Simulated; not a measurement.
# Ni6S8, PBE: a self-consistent calculation at fixed positions

Program: an electronic-structure code (development build), plane waves with its own PAW datasets. The cell is a known structure type with other elements put in, then strained and with its atoms displaced. It was generated, and needn't be a real material.

## Input

Lengths are in Å, energies in eV and positions fractional. Keys for the starting density, mixing and convergence are left out.

```yaml
crystal:
  lattice:
    - [0.114787, 4.634431, 4.663586]
    - [4.916121, 0.095348, 4.683026]
    - [4.914026, 4.651776, 0.097443]
  atoms:
    - { symbol: Ni, position: [0.117175, 0.169156, 0.109486], spin: 2.0 }
    - { symbol: Ni, position: [0.84646, 0.873161, 0.885649], spin: 2.0 }
    - { symbol: Ni, position: [0.513117, 0.498275, 0.500682], spin: 2.0 }
    - { symbol: Ni, position: [0.019101, 0.493129, 0.499983], spin: 2.0 }
    - { symbol: Ni, position: [0.504385, 0.520427, 0.004444], spin: 2.0 }
    - { symbol: Ni, position: [0.506839, 0.983108, 0.511462], spin: 2.0 }
    - { symbol: S, position: [0.224407, 0.280718, 0.293314] }
    - { symbol: S, position: [0.288979, 0.704524, 0.74223] }
    - { symbol: S, position: [0.262317, 0.269783, 0.732786] }
    - { symbol: S, position: [0.71498, 0.303359, 0.733078] }
    - { symbol: S, position: [0.732761, 0.240324, 0.26556] }
    - { symbol: S, position: [0.743468, 0.724548, 0.736234] }
    - { symbol: S, position: [0.245059, 0.726259, 0.257455] }
    - { symbol: S, position: [0.733, 0.737689, 0.283692] }
kpoints:
  mp_grid: { grid: [4, 4, 4], shift: [0.0, 0.0, 0.0] }
magnetization:
  spin_polarized: true
scf:
  occupations: { method: fermi_dirac }
hamiltonian:
  pseudopotentials: { kind: paw }
  xc: pbe
basis:
  ecutwfc: 420
```

## Result

- Free energy: -42258.1197 eV per cell, -3018.4371 eV per atom (its zero depends on the PAW datasets)
- Energy extrapolated to zero smearing: -42257.9818 eV per cell
- Valence electrons: 156
- k-points at the start of the run: 36
- Spin: collinear, with every site's spin moment under 0.01 μB

Electrons near each atom are the smooth valence density's integral over a sphere (radii in Å: Ni 1.38, S 1.32). The spheres may overlap, only waves up to 11 Å⁻¹ are summed, and the values aren't ionic charges.

| Atom | Electrons |
|---|---|
| Ni 1 | 18.12 |
| Ni 2 | 17.77 |
| Ni 3 | 18.62 |
| Ni 4 | 18.60 |
| Ni 5 | 18.31 |
| Ni 6 | 18.15 |
| S 7 | 5.58 |
| S 8 | 5.45 |
| S 9 | 5.63 |
| S 10 | 5.59 |
| S 11 | 5.55 |
| S 12 | 5.69 |
| S 13 | 5.48 |
| S 14 | 5.56 |

Long-wave Fourier components of the smooth valence density, as its integral over the cell times exp(-iG·r), in electrons:

| h k l | d, Å | Re | Im |
|---|---|---|---|
| 1 1 1 | 5.531 | 9.51 | -3.05 |
| 0 1 0 | 5.382 | -18.9 | 0.41 |
| 0 0 1 | 5.380 | -12.1 | 1.36 |
| 1 0 0 | 5.358 | -14.0 | 3.02 |
| 0 1 1 | 4.856 | -1.15 | 1.43 |
| 1 1 0 | 4.623 | -6.66 | -2.73 |
| 1 0 1 | 4.594 | 0.70 | -2.74 |
| 1 2 1 | 3.390 | -27.3 | 7.75 |
| 1 1 2 | 3.377 | -29.5 | -4.41 |
| 1 0 -1 | 3.308 | 28.0 | 5.36 |
| 1 -1 0 | 3.299 | 28.2 | 12.5 |
| 2 1 1 | 3.286 | -27.8 | -4.63 |
| 0 1 -1 | 3.232 | 27.7 | -2.23 |
| 1 2 2 | 2.944 | -41.8 | 7.00 |

This state isn't known to be the ground state.
